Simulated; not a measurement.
# Mo2Br10, PBE: a self-consistent calculation at fixed positions

Program: an electronic-structure code (development build), plane waves with its own PAW datasets. The cell is disordered. It was generated, and needn't be a real material.

## Input

Lengths are in Å, energies in eV and positions fractional. Keys for the starting density, mixing and convergence are left out.

```yaml
crystal:
  lattice:
    - [7.118801, 1.475197, 0.826247]
    - [-1.336906, 7.293464, 0.551191]
    - [-0.367438, -2.929173, 6.5356]
  atoms:
    - { symbol: Mo, position: [0.491457, 0.804646, 0.46725] }
    - { symbol: Mo, position: [0.207013, 0.450281, 0.508712] }
    - { symbol: Br, position: [0.895837, 0.805094, 0.690545] }
    - { symbol: Br, position: [0.093086, 0.50573, 0.967966] }
    - { symbol: Br, position: [0.685665, 0.574381, 0.897691] }
    - { symbol: Br, position: [0.449853, 0.36569, 0.105546] }
    - { symbol: Br, position: [0.82086, 0.504479, 0.28781] }
    - { symbol: Br, position: [0.997913, 0.135591, 0.06144] }
    - { symbol: Br, position: [0.764306, 0.174937, 0.602651] }
    - { symbol: Br, position: [0.997833, 0.871052, 0.300883] }
    - { symbol: Br, position: [0.176369, 0.104077, 0.687097] }
    - { symbol: Br, position: [0.627666, 0.005193, 0.151401] }
kpoints:
  mp_grid: { grid: [3, 3, 3], shift: [0.0, 0.0, 0.0] }
magnetization:
  spin_polarized: false
scf:
  occupations: { method: fermi_dirac }
  lower_state_search: "off"
hamiltonian:
  pseudopotentials: { kind: paw }
  xc: pbe
basis:
  ecutwfc: 420
```

## Result

- Free energy: -37730.0790 eV per cell, -3144.1732 eV per atom (its zero depends on the PAW datasets)
- Energy extrapolated to zero smearing: -37729.6750 eV per cell
- Valence electrons: 98
- k-points at the start of the run: 14
- Spin: not polarised

Electrons near each atom are the smooth valence density's integral over a sphere (radii in Å: Mo 1.40, Br 1.40). The spheres may overlap, only waves up to 11 Å⁻¹ are summed, and the values aren't ionic charges.

| Atom | Electrons |
|---|---|
| Mo 1 | 11.87 |
| Mo 2 | 11.88 |
| Br 3 | 5.87 |
| Br 4 | 5.88 |
| Br 5 | 5.84 |
| Br 6 | 5.84 |
| Br 7 | 5.89 |
| Br 8 | 5.87 |
| Br 9 | 5.88 |
| Br 10 | 5.86 |
| Br 11 | 5.90 |
| Br 12 | 5.86 |

Long-wave Fourier components of the smooth valence density, as its integral over the cell times exp(-iG·r), in electrons:

| h k l | d, Å | Re | Im |
|---|---|---|---|
| 1 0 0 | 7.312 | 6.31 | 2.04 |
| 0 1 0 | 7.033 | -5.20 | 2.66 |
| 0 0 1 | 6.784 | -12.2 | -4.56 |
| 0 1 -1 | 5.934 | -4.60 | -10.0 |
| 1 1 0 | 5.128 | -8.10 | 2.14 |
| 1 0 -1 | 5.024 | 1.27 | 3.21 |
| 1 -1 0 | 5.011 | 5.71 | 14.5 |
| 1 0 1 | 4.923 | 7.21 | 13.3 |
| 1 1 -1 | 4.694 | 1.58 | 1.71 |
| 1 -1 1 | 4.526 | 6.71 | -9.24 |
| 0 1 1 | 4.245 | -0.18 | -8.60 |
| 1 1 1 | 3.673 | 5.23 | 0.01 |
| 1 -1 -1 | 3.669 | 4.48 | -17.2 |
| 2 0 0 | 3.656 | 2.99 | -7.00 |

This state isn't known to be the ground state.
